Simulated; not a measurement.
# Cd4Sb4Au3Rh, r2SCAN: a self-consistent calculation at fixed positions

Program: an electronic-structure code (development build), plane waves with its own PAW datasets. The cell is a crystal's, with a point defect. It was generated, and needn't be a real material.

## Input

Lengths are in Å, energies in eV and positions fractional. Keys for the starting density, mixing and convergence are left out.

```yaml
crystal:
  lattice:
    - [-3.208794, 0.016183, 3.148041]
    - [3.248856, -6.22845, 3.155737]
    - [2.926836, 5.938797, 2.898451]
  atoms:
    - { symbol: Cd, position: [0.984572, 0.232575, 0.727324] }
    - { symbol: Cd, position: [0.971249, 0.757437, 0.233637] }
    - { symbol: Cd, position: [0.513, 0.252971, 0.274183] }
    - { symbol: Cd, position: [0.503223, 0.747548, 0.755772] }
    - { symbol: Sb, position: [0.991491, 0.996053, 0.989961] }
    - { symbol: Sb, position: [0.025621, 0.501016, 0.493613] }
    - { symbol: Sb, position: [0.507171, 0.005265, 0.497347] }
    - { symbol: Sb, position: [0.513974, 0.488708, 0.995298] }
    - { symbol: Au, position: [0.009453, 0.112248, 0.376305] }
    - { symbol: Rh, position: [0.962226, 0.62321, 0.875342] }
    - { symbol: Au, position: [0.479754, 0.106267, 0.838397] }
    - { symbol: Au, position: [0.504238, 0.613608, 0.363367] }
kpoints:
  mp_grid: { grid: [4, 3, 3], shift: [0.0, 0.0, 0.0] }
magnetization:
  spin_polarized: false
scf:
  occupations: { method: fermi_dirac }
  lower_state_search: "off"
hamiltonian:
  pseudopotentials: { kind: paw }
  xc: r2scan
basis:
  ecutwfc: 500
```

## Result

- Free energy: -104972.4783 eV per cell, -8747.7065 eV per atom (its zero depends on the PAW datasets)
- Energy extrapolated to zero smearing: -104972.4136 eV per cell
- Valence electrons: 214
- k-points at the start of the run: 19
- Spin: not polarised

Electrons near each atom are the smooth valence density's integral over a sphere (radii in Å: Cd 1.40, Sb 1.40, Au 1.40, Rh 1.40). The spheres may overlap, only waves up to 11 Å⁻¹ are summed, and the values aren't ionic charges.

| Atom | Electrons |
|---|---|
| Cd 1 | 19.09 |
| Cd 2 | 19.05 |
| Cd 3 | 18.94 |
| Cd 4 | 18.99 |
| Sb 5 | 13.29 |
| Sb 6 | 13.30 |
| Sb 7 | 13.54 |
| Sb 8 | 13.31 |
| Au 9 | 18.41 |
| Rh 10 | 16.63 |
| Au 11 | 18.37 |
| Au 12 | 18.28 |

Long-wave Fourier components of the smooth valence density, as its integral over the cell times exp(-iG·r), in electrons:

| h k l | d, Å | Re | Im |
|---|---|---|---|
| 0 1 0 | 7.270 | 4.73 | -0.52 |
| 0 0 1 | 6.824 | -6.20 | 1.12 |
| 0 1 -1 | 6.073 | -3.54 | 4.04 |
| 1 0 0 | 4.494 | -1.99 | 7.36 |
| 0 1 1 | 4.316 | 0.01 | 14.5 |
| 1 -1 0 | 3.857 | 8.69 | -2.71 |
| 1 1 0 | 3.789 | 0.12 | -2.08 |
| 1 0 -1 | 3.773 | 0.82 | 6.33 |
| 0 2 -1 | 3.764 | -4.85 | 5.52 |
| 1 0 1 | 3.734 | 3.10 | 1.86 |
| 0 2 0 | 3.635 | -11.4 | -53.0 |
| 1 -1 1 | 3.624 | -14.5 | -56.1 |
| 1 1 -1 | 3.602 | -22.8 | 46.4 |
| 0 1 -2 | 3.575 | -5.96 | 0.21 |

This state isn't known to be the ground state.
